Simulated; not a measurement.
# N2Ag2O2C2, a composed functional: a self-consistent calculation at fixed positions

Program: an electronic-structure code (development build), plane waves with its own PAW datasets. The cell matches entry 2310529 of the Crystallography Open Database, at 1.048 times its volume per atom.

## Input

Lengths are in Å, energies in eV and positions fractional. Keys for the starting density, mixing and convergence are left out.

```yaml
crystal:
  lattice:
    - [5.560146, 0.0, 0.0]
    - [0.0, 6.473461, 0.0]
    - [0.0, 0.0, 3.470393]
  atoms:
    - { symbol: "N", position: [0.7865, 0.25, 0.2211] }
    - { symbol: "N", position: [0.2135, 0.75, 0.7789] }
    - { symbol: Ag, position: [0.0, 0.0, 0.0] }
    - { symbol: Ag, position: [0.0, 0.5, 0.0] }
    - { symbol: O, position: [0.3772, 0.25, 0.4415] }
    - { symbol: O, position: [0.6228, 0.75, 0.5585] }
    - { symbol: C, position: [0.5792, 0.25, 0.3259] }
    - { symbol: C, position: [0.4208, 0.75, 0.6741] }
kpoints:
  mp_grid: { grid: [2, 2, 3], shift: [0, 0, 0] }
magnetization:
  spin_polarized: false
scf:
  occupations: { method: fermi_dirac }
hamiltonian:
  pseudopotentials: { kind: paw }
  xc: { preset: r2scan0, exx: 0.167 }
basis:
  ecutwfc: 500
```

## Result

The hybrid ran on the mesh above. Its free energy and density were then corrected to a 3×3×5 mesh, by adding the change that an r2SCAN run showed between the two meshes.

- Free energy: -17613.1554 eV per cell, -2201.6444 eV per atom (its zero depends on the PAW datasets)
- Valence electrons: 68
- k-points at the start of the run: 8
- Spin: not polarised

Electrons near each atom are the smooth valence density's integral over a sphere (radii in Å: N 1.02, Ag 1.40, O 0.95, C 1.06). The spheres may overlap, only waves up to 11 Å⁻¹ are summed, and the values aren't ionic charges.

| Atom | Electrons |
|---|---|
| N 1 | 5.39 |
| N 2 | 5.39 |
| Ag 3 | 17.99 |
| Ag 4 | 17.99 |
| O 5 | 6.00 |
| O 6 | 6.00 |
| C 7 | 5.52 |
| C 8 | 5.52 |

Long-wave Fourier components of the smooth valence density, as its integral over the cell times exp(-iG·r), in electrons:

| h k l | d, Å | Re | Im |
|---|---|---|---|
| 1 0 0 | 5.560 | 21.8 | 0.00 |
| 1 1 0 | 4.218 | 3.55 | 0.00 |
| 1 -1 0 | 4.218 | -3.55 | 0.00 |
| 0 0 1 | 3.470 | 17.9 | 0.00 |
| 0 2 0 | 3.237 | 5.57 | 0.00 |
| 0 1 1 | 3.059 | -13.8 | 0.00 |
| 0 1 -1 | 3.059 | 13.8 | 0.00 |
| 1 0 1 | 2.944 | 38.7 | 0.00 |
| 1 0 -1 | 2.944 | 26.7 | 0.00 |
| 1 2 0 | 2.797 | 32.1 | 0.00 |
| 1 -2 0 | 2.797 | 32.1 | 0.00 |
| 2 0 0 | 2.780 | 20.2 | 0.00 |
| 1 1 1 | 2.680 | 9.15 | 0.00 |
| 1 1 -1 | 2.680 | 2.08 | 0.00 |

This state isn't known to be the ground state.
